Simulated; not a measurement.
# In2Nd6, PBE +U: a self-consistent calculation at fixed positions

Program: an electronic-structure code (development build), plane waves with its own PAW datasets. The cell matches entry 2310950 of the Crystallography Open Database, at 1.029 times its volume per atom.

## Input

Lengths are in Å, energies in eV and positions fractional. Keys for the starting density, mixing and convergence are left out.

```yaml
crystal:
  lattice:
    - [9.95336894, 0.0, 0.0]
    - [0.0, 4.97668447, 0.0]
    - [0.0, 0.0, 4.97668447]
  atoms:
    - { symbol: In, position: [0.0, 0.0, 0.0] }
    - { symbol: In, position: [0.5, 0.0, 0.0] }
    - { symbol: Nd, position: [0.0, 0.5, 0.5], spin: 3.0 }
    - { symbol: Nd, position: [0.5, 0.5, 0.5], spin: 3.0 }
    - { symbol: Nd, position: [0.25, 0.0, 0.5], spin: 3.0 }
    - { symbol: Nd, position: [0.75, 0.0, 0.5], spin: 3.0 }
    - { symbol: Nd, position: [0.25, 0.5, 0.0], spin: 3.0 }
    - { symbol: Nd, position: [0.75, 0.5, 0.0], spin: 3.0 }
kpoints:
  mp_grid: { grid: [2, 4, 4], shift: [0.5, 0.0, 0.0] }
magnetization:
  spin_polarized: true
scf:
  occupations: { method: fermi_dirac }
hamiltonian:
  pseudopotentials: { kind: paw }
  xc: pbe
  hubbard: { projectors: atomic, sites: [{ species: Nd, l: f, u_eff: 3.84 }] }
basis:
  ecutwfc: 420
```

## Result

- Free energy: -55180.0994 eV per cell, -6897.5124 eV per atom (its zero depends on the PAW datasets)
- Energy extrapolated to zero smearing: -55179.9360 eV per cell
- Valence electrons: 110
- k-points at the start of the run: 16 (the crystal's symmetry wasn't imposed)
- Spin: collinear
- Total spin moment of the cell: about 21.6 μB

Electrons near each atom are the smooth valence density's integral over a sphere (radii in Å: In 1.40, Nd 1.40). The spheres may overlap, only waves up to 11 Å⁻¹ are summed, and the values aren't ionic charges. The spin moments are the program's own, from other spheres that don't overlap.

| Atom | Electrons | Spin moment, μB |
|---|---|---|
| In 1 | 11.49 | -0.05 |
| In 2 | 11.49 | -0.05 |
| Nd 3 | 11.54 | 3.42 |
| Nd 4 | 11.54 | 3.42 |
| Nd 5 | 11.54 | 3.41 |
| Nd 6 | 11.54 | 3.41 |
| Nd 7 | 11.54 | 3.41 |
| Nd 8 | 11.54 | 3.41 |

Long-wave Fourier components of the smooth valence density, as its integral over the cell times exp(-iG·r), in electrons:

| h k l | d, Å | Re | Im |
|---|---|---|---|
| 0 0 1 | 4.977 | 0.52 | 0.00 |
| 0 1 0 | 4.977 | 0.52 | 0.00 |
| 2 0 0 | 4.977 | 0.52 | 0.00 |
| 0 1 1 | 3.519 | 1.83 | 0.00 |
| 0 1 -1 | 3.519 | 1.83 | 0.00 |
| 2 0 1 | 3.519 | 1.82 | 0.00 |
| 2 0 -1 | 3.519 | 1.82 | 0.00 |
| 2 1 0 | 3.519 | 1.83 | 0.00 |
| 2 -1 0 | 3.519 | 1.83 | 0.00 |
| 2 1 1 | 2.873 | 51.1 | 0.00 |
| 2 1 -1 | 2.873 | 51.1 | 0.00 |
| 2 -1 1 | 2.873 | 51.1 | 0.00 |
| 2 -1 -1 | 2.873 | 51.1 | 0.00 |
| 0 0 2 | 2.488 | 42.2 | 0.00 |

This state isn't known to be the ground state. An open f shell has many self-consistent states, and a run often ends in a higher one.
